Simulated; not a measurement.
# Ta2S6Ag2, r2SCAN: a self-consistent calculation at fixed positions

Program: an electronic-structure code (development build), plane waves with its own PAW datasets. The cell is a known structure type with other elements put in, at an estimated volume, with no exact symmetry. It was generated, and needn't be a real material.

## Input

Lengths are in Å, energies in eV and positions fractional. Keys for the starting density, mixing and convergence are left out.

```yaml
crystal:
  lattice:
    - [6.70229572, -0.00096455, -0.00863568]
    - [-3.35198303, 5.73443531, -0.01405651]
    - [-0.00658474, -3.84017822, 5.62222385]
  atoms:
    - { symbol: Ta, position: [0.006459, 0.00274, 0.00323] }
    - { symbol: Ta, position: [0.493332, 0.000132, 0.500287] }
    - { symbol: S, position: [0.798234, 0.494037, 0.743294] }
    - { symbol: S, position: [0.22221, 0.027422, 0.718306] }
    - { symbol: S, position: [0.718235, 0.965413, 0.766039] }
    - { symbol: S, position: [0.727416, 0.926137, 0.244598] }
    - { symbol: S, position: [0.208019, 0.512575, 0.272566] }
    - { symbol: S, position: [0.33034, 0.073476, 0.274513] }
    - { symbol: Ag, position: [0.252834, 0.505082, 0.762665] }
    - { symbol: Ag, position: [0.763125, 0.480601, 0.226752] }
kpoints:
  mp_grid: { grid: [4, 4, 3], shift: [0.0, 0.5, 0.5] }
magnetization:
  spin_polarized: false
scf:
  occupations: { method: fermi_dirac }
  lower_state_search: "off"
hamiltonian:
  pseudopotentials: { kind: paw }
  xc: r2scan
basis:
  ecutwfc: 500
```

## Result

- Free energy: -40535.9729 eV per cell, -4053.5973 eV per atom (its zero depends on the PAW datasets)
- Energy extrapolated to zero smearing: -40535.9510 eV per cell
- Valence electrons: 100
- k-points at the start of the run: 24
- Spin: not polarised

Electrons near each atom are the smooth valence density's integral over a sphere (radii in Å: Ta 1.40, S 1.32, Ag 1.40). The spheres may overlap, only waves up to 11 Å⁻¹ are summed, and the values aren't ionic charges.

| Atom | Electrons |
|---|---|
| Ta 1 | 11.11 |
| Ta 2 | 11.45 |
| S 3 | 5.45 |
| S 4 | 5.45 |
| S 5 | 5.42 |
| S 6 | 5.40 |
| S 7 | 5.48 |
| S 8 | 5.49 |
| Ag 9 | 17.71 |
| Ag 10 | 17.73 |

Long-wave Fourier components of the smooth valence density, as its integral over the cell times exp(-iG·r), in electrons:

| h k l | d, Å | Re | Im |
|---|---|---|---|
| 0 0 1 | 5.610 | 1.81 | -0.08 |
| 1 -1 0 | 5.471 | -3.79 | -0.28 |
| 1 0 0 | 5.462 | 0.60 | -0.38 |
| 0 1 -1 | 5.438 | -1.69 | -0.07 |
| 1 0 -1 | 4.780 | -4.83 | 2.51 |
| 1 -1 1 | 4.771 | -5.12 | 3.99 |
| 0 1 0 | 4.724 | -5.20 | -1.20 |
| 0 1 -2 | 3.402 | 36.3 | -0.33 |
| 1 -1 -1 | 3.401 | 35.5 | -2.20 |
| 1 0 1 | 3.394 | 36.0 | 3.24 |
| 2 -1 0 | 3.351 | 34.6 | -3.69 |
| 1 -2 1 | 3.321 | 33.9 | -2.38 |
| 1 1 -1 | 3.320 | 34.6 | -2.80 |
| 1 0 -2 | 2.916 | -6.35 | 0.40 |

This state isn't known to be the ground state.
